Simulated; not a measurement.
# Cl4Fe2Ti, revPBE with spin-orbit coupling: a self-consistent calculation at fixed positions

Program: an electronic-structure code (development build), plane waves with its own PAW datasets. The cell is a known structure type with other elements put in, at an estimated volume. It was generated, and needn't be a real material.

## Input

Lengths are in Å, energies in eV and positions fractional. Keys for the starting density, mixing and convergence are left out.

```yaml
crystal:
  lattice:
    - [0.0, 4.482355, 0.0]
    - [4.482355, 0.0, 0.0]
    - [2.241178, 2.241178, -7.162893]
  atoms:
    - { symbol: Cl, position: [0.1546, 0.1546, 0.6908] }
    - { symbol: Cl, position: [0.8454, 0.8454, 0.3092] }
    - { symbol: Fe, position: [0.3551, 0.3551, 0.2898], spin: 4, spin_axis: [0.23086, 0.63428, -0.73783] }
    - { symbol: Fe, position: [0.6449, 0.6449, 0.7102], spin: 4, spin_axis: [-0.29144, 0.21784, 0.93145] }
    - { symbol: Cl, position: [0.5, 0.0, 0.0] }
    - { symbol: Cl, position: [0.0, 0.5, 0.0] }
    - { symbol: Ti, position: [0.0, 0.0, 0.0], spin: 1, spin_axis: [0.23086, 0.63428, -0.73783] }
kpoints:
  mp_grid: { grid: [4, 4, 3], shift: [0.5, 0.5, 0.5] }
magnetization:
  noncollinear: true
  spin_orbit: true
scf:
  occupations: { method: gaussian, width: 0.1009 }
hamiltonian:
  pseudopotentials: { kind: paw_fr }
  xc: revpbe
basis:
  ecutwfc: 420
```

## Result

- Free energy: -15798.5942 eV per cell, -2256.9420 eV per atom (its zero depends on the PAW datasets)
- Energy extrapolated to zero smearing: -15798.5701 eV per cell
- Valence electrons: 72
- k-points at the start of the run: 48
- Spin: spinor wavefunctions
- Total spin moment of the cell: about (-0.8, -0.5, 0.1) μB

Electrons near each atom are the smooth valence density's integral over a sphere (radii in Å: Cl 1.28, Fe 1.40, Ti 1.40). The spheres may overlap, only waves up to 11 Å⁻¹ are summed, and the values aren't ionic charges. The spin moments are the program's own, under a smooth weight round each atom that overlaps its neighbours', so an atom can show some of a neighbour's spin and they needn't add up to the total.

| Atom | Electrons | Spin moment (x, y, z), μB |
|---|---|---|
| Cl 1 | 6.31 | -0.05, -0.03, 0.00 |
| Cl 2 | 6.31 | -0.04, -0.03, 0.00 |
| Fe 3 | 14.77 | 2.54, 1.56, -0.23 |
| Fe 4 | 14.78 | -2.58, -1.50, 0.28 |
| Cl 5 | 6.45 | -0.02, -0.01, 0.00 |
| Cl 6 | 6.45 | -0.02, -0.01, 0.00 |
| Ti 7 | 11.85 | -0.51, -0.36, 0.00 |

Long-wave Fourier components of the smooth valence density, as its integral over the cell times exp(-iG·r), in electrons:

| h k l | d, Å | Re | Im |
|---|---|---|---|
| 0 0 1 | 7.163 | 11.3 | -0.01 |
| 0 1 1 | 4.278 | -1.49 | -0.01 |
| 1 0 1 | 4.278 | -1.48 | -0.01 |
| 0 1 0 | 4.278 | -1.49 | 0.01 |
| 1 0 0 | 4.278 | -1.49 | 0.00 |
| 0 0 2 | 3.581 | -11.3 | 0.00 |
| 0 1 2 | 3.268 | 22.0 | 0.00 |
| 1 0 2 | 3.268 | 21.9 | 0.02 |
| 0 1 -1 | 3.268 | 22.0 | 0.00 |
| 1 0 -1 | 3.268 | 21.9 | -0.02 |
| 1 -1 0 | 3.170 | 31.1 | 0.01 |
| 1 1 1 | 3.170 | 31.1 | 0.00 |
| 1 1 2 | 2.898 | -7.43 | 0.01 |
| 1 -1 1 | 2.898 | -7.43 | 0.01 |

A later search on this cell and these settings reached a state 2.9 meV per atom lower, so the state above isn't the ground state.
